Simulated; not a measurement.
# Cu2S2Ge2, a composed functional: a self-consistent calculation at fixed positions

Program: an electronic-structure code (development build), plane waves with its own PAW datasets. The cell is a known structure type with other elements put in, at an estimated volume. It was generated, and needn't be a real material.

## Input

Lengths are in Å, energies in eV and positions fractional. Keys for the starting density, mixing and convergence are left out.

```yaml
crystal:
  lattice:
    - [3.493277, 0.0, 0.0]
    - [0.0, 3.493277, 0.0]
    - [0.0, 0.0, 7.725479]
  atoms:
    - { symbol: Cu, position: [0.0, 0.5, 0.276], spin: 1.0 }
    - { symbol: Cu, position: [0.5, 0.0, 0.724], spin: 1.0 }
    - { symbol: S, position: [0.0, 0.5, 0.622] }
    - { symbol: S, position: [0.5, 0.0, 0.378] }
    - { symbol: Ge, position: [0.0, 0.0, 0.0] }
    - { symbol: Ge, position: [0.5, 0.5, 0.0] }
kpoints:
  mp_grid: { grid: [5, 5, 3], shift: [0, 0, 0] }
magnetization:
  spin_polarized: true
scf:
  occupations: { method: fermi_dirac, width: 0.09 }
hamiltonian:
  pseudopotentials: { kind: paw }
  xc:
    exchange: pbe
    correlation: pbe
    exx: { coeff: 0.323, omega: 0.223 }
basis:
  ecutwfc: 420
```

## Result

- Free energy: -23642.3647 eV per cell, -3940.3941 eV per atom (its zero depends on the PAW datasets)
- Energy extrapolated to zero smearing: -23642.3260 eV per cell
- Valence electrons: 78
- k-points at the start of the run: 12
- Spin: collinear
- Total spin moment of the cell: about 1.0 μB

Electrons near each atom are the smooth valence density's integral over a sphere (radii in Å: Cu 1.40, S 1.32, Ge 1.40). The spheres may overlap, only waves up to 11 Å⁻¹ are summed, and the values aren't ionic charges. The spin moments are the program's own, from other spheres that don't overlap.

| Atom | Electrons | Spin moment, μB |
|---|---|---|
| Cu 1 | 18.41 | 0.08 |
| Cu 2 | 18.41 | 0.08 |
| S 3 | 5.14 | 0.34 |
| S 4 | 5.14 | 0.34 |
| Ge 5 | 13.12 | 0.02 |
| Ge 6 | 13.12 | 0.02 |

Long-wave Fourier components of the smooth valence density, as its integral over the cell times exp(-iG·r), in electrons:

| h k l | d, Å | Re | Im |
|---|---|---|---|
| 0 0 1 | 7.726 | 12.5 | 0.00 |
| 0 0 2 | 3.863 | -8.29 | 0.00 |
| 0 1 1 | 3.183 | 0.00 | 25.6 |
| 0 1 -1 | 3.183 | 0.00 | -25.6 |
| 1 0 1 | 3.183 | 0.00 | -25.6 |
| 1 0 -1 | 3.183 | 0.00 | 25.6 |
| 0 1 2 | 2.591 | 0.00 | -4.86 |
| 0 1 -2 | 2.591 | 0.00 | 4.86 |
| 1 0 2 | 2.591 | 0.00 | 4.86 |
| 1 0 -2 | 2.591 | 0.00 | -4.86 |
| 0 0 3 | 2.575 | 33.0 | 0.00 |
| 1 1 0 | 2.470 | -12.8 | 0.00 |
| 1 -1 0 | 2.470 | -12.8 | 0.00 |
| 1 1 1 | 2.353 | 22.6 | 0.00 |

This state isn't known to be the ground state.
